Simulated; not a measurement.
# Tb4Bi4, PBE: a self-consistent calculation at fixed positions

Program: an electronic-structure code (development build), plane waves with its own PAW datasets. The cell is strained, with displaced atoms. It was generated, and needn't be a real material.

## Input

Lengths are in Å, energies in eV and positions fractional. Keys for the starting density, mixing and convergence are left out.

```yaml
crystal:
  lattice:
    - [-3.0254, 3.100003, 6.455023]
    - [3.464748, -3.197495, 6.723443]
    - [3.163805, 3.06748, 0.085464]
  atoms:
    - { symbol: Tb, position: [0.010994, 0.994566, 0.983497], spin: 6.0 }
    - { symbol: Tb, position: [0.012536, 0.491737, 0.517268], spin: 6.0 }
    - { symbol: Tb, position: [0.492302, 0.993233, 0.49484], spin: -6.0 }
    - { symbol: Tb, position: [0.495192, 0.484582, 0.972524], spin: -6.0 }
    - { symbol: Bi, position: [0.252559, 0.231635, 0.985092], spin: 0.0 }
    - { symbol: Bi, position: [0.243893, 0.753137, 0.512548], spin: 0.0 }
    - { symbol: Bi, position: [0.75271, 0.255697, 0.531959], spin: 0.0 }
    - { symbol: Bi, position: [0.761309, 0.747117, 0.971059], spin: 0.0 }
kpoints:
  mp_grid: { grid: [3, 3, 4], shift: [0.0, 0.0, 0.5] }
magnetization:
  spin_polarized: true
scf:
  occupations: { method: fermi_dirac }
hamiltonian:
  pseudopotentials: { kind: paw }
  xc: pbe
basis:
  ecutwfc: 420
```

## Result

- Free energy: -89367.8400 eV per cell, -11170.9800 eV per atom (its zero depends on the PAW datasets)
- Energy extrapolated to zero smearing: -89367.5481 eV per cell
- Valence electrons: 136
- k-points at the start of the run: 18
- Spin: collinear
- Total spin moment of the cell: about 0.0 μB

Electrons near each atom are the smooth valence density's integral over a sphere (radii in Å: Tb 1.40, Bi 1.40). The spheres may overlap, only waves up to 11 Å⁻¹ are summed, and the values aren't ionic charges. The spin moments are the program's own, from other spheres that don't overlap.

| Atom | Electrons | Spin moment, μB |
|---|---|---|
| Tb 1 | 16.72 | 5.82 |
| Tb 2 | 16.69 | 5.81 |
| Tb 3 | 16.69 | -5.81 |
| Tb 4 | 16.69 | -5.80 |
| Bi 5 | 13.10 | 0.00 |
| Bi 6 | 13.08 | 0.00 |
| Bi 7 | 13.05 | 0.00 |
| Bi 8 | 13.02 | 0.00 |

Long-wave Fourier components of the smooth valence density, as its integral over the cell times exp(-iG·r), in electrons:

| h k l | d, Å | Re | Im |
|---|---|---|---|
| 0 1 0 | 7.652 | 1.18 | -1.14 |
| 1 0 0 | 7.251 | 1.40 | -3.85 |
| 1 1 0 | 6.577 | 0.00 | -0.59 |
| 1 -1 0 | 4.514 | -0.10 | -3.99 |
| 0 0 1 | 4.402 | -0.18 | 11.2 |
| 1 2 0 | 4.037 | -3.01 | -4.79 |
| 0 1 1 | 3.894 | 1.87 | -3.80 |
| 2 1 0 | 3.858 | -0.77 | -0.18 |
| 0 2 0 | 3.826 | 14.0 | 4.54 |
| 1 0 -1 | 3.768 | 1.98 | -0.75 |
| 1 0 1 | 3.758 | -1.59 | 1.52 |
| 0 1 -1 | 3.743 | 0.62 | 1.83 |
| 1 1 1 | 3.722 | 13.9 | 4.60 |
| 2 0 0 | 3.626 | 14.0 | -0.55 |

This state isn't known to be the ground state. An open f shell has many self-consistent states, and a run often ends in a higher one.
